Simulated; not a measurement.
# Ba2Ir2In8, a composed functional: a self-consistent calculation at fixed positions

Program: an electronic-structure code (development build), plane waves with its own PAW datasets. The cell matches entry 4305632 of the Crystallography Open Database, at 0.986 times its volume per atom.

## Input

Lengths are in Å, energies in eV and positions fractional. Keys for the starting density, mixing and convergence are left out.

```yaml
crystal:
  lattice:
    - [8.601839, 0.0, 0.0]
    - [0.0, 4.375372, 0.0]
    - [0.0, 0.0, 7.869658]
  atoms:
    - { symbol: Ba, position: [0.25, 0.0, 0.60801] }
    - { symbol: Ba, position: [0.75, 0.0, 0.39199] }
    - { symbol: Ir, position: [0.25, 0.0, 0.18371] }
    - { symbol: Ir, position: [0.75, 0.0, 0.81629] }
    - { symbol: In, position: [0.06853, 0.5, 0.2991] }
    - { symbol: In, position: [0.43147, 0.5, 0.2991] }
    - { symbol: In, position: [0.56853, 0.5, 0.7009] }
    - { symbol: In, position: [0.93147, 0.5, 0.7009] }
    - { symbol: In, position: [0.25, 0.5, 0.94534] }
    - { symbol: In, position: [0.75, 0.5, 0.05466] }
    - { symbol: In, position: [0.0, 0.0, 0.0] }
    - { symbol: In, position: [0.5, 0.0, 0.0] }
kpoints:
  mp_grid: { grid: [2, 4, 3], shift: [0.0, 0.5, 0.5] }
magnetization:
  spin_polarized: false
scf:
  occupations: { method: fermi_dirac }
  lower_state_search: "off"
hamiltonian:
  pseudopotentials: { kind: paw }
  xc: { exchange: { slater: 0.29, pbe: 0.71 }, correlation: lyp }
basis:
  ecutwfc: 420
```

## Result

- Free energy: -79688.8614 eV per cell, -6640.7385 eV per atom (its zero depends on the PAW datasets)
- Energy extrapolated to zero smearing: -79688.7916 eV per cell
- Valence electrons: 158
- k-points at the start of the run: 8
- Spin: not polarised

Electrons near each atom are the smooth valence density's integral over a sphere (radii in Å: Ba 1.40, Ir 1.40, In 1.40). The spheres may overlap, only waves up to 11 Å⁻¹ are summed, and the values aren't ionic charges.

| Atom | Electrons |
|---|---|
| Ba 1 | 7.41 |
| Ba 2 | 7.41 |
| Ir 3 | 16.04 |
| Ir 4 | 16.04 |
| In 5 | 11.53 |
| In 6 | 11.53 |
| In 7 | 11.53 |
| In 8 | 11.53 |
| In 9 | 11.57 |
| In 10 | 11.57 |
| In 11 | 11.67 |
| In 12 | 11.67 |

Long-wave Fourier components of the smooth valence density, as its integral over the cell times exp(-iG·r), in electrons:

| h k l | d, Å | Re | Im |
|---|---|---|---|
| 0 0 1 | 7.870 | 31.3 | 0.00 |
| 1 0 1 | 5.806 | -28.0 | 0.00 |
| 1 0 -1 | 5.806 | 28.0 | 0.00 |
| 0 1 0 | 4.375 | -1.50 | 0.00 |
| 2 0 0 | 4.301 | -12.1 | 0.00 |
| 0 0 2 | 3.935 | -12.1 | 0.00 |
| 0 1 1 | 3.824 | 14.3 | 0.00 |
| 0 1 -1 | 3.824 | 14.3 | 0.00 |
| 2 0 1 | 3.774 | -8.42 | 0.00 |
| 2 0 -1 | 3.774 | -8.42 | 0.00 |
| 1 0 2 | 3.578 | -6.44 | 0.00 |
| 1 0 -2 | 3.578 | 6.44 | 0.00 |
| 1 1 1 | 3.494 | -7.79 | 0.00 |
| 1 1 -1 | 3.494 | 7.79 | 0.00 |

This state isn't known to be the ground state.
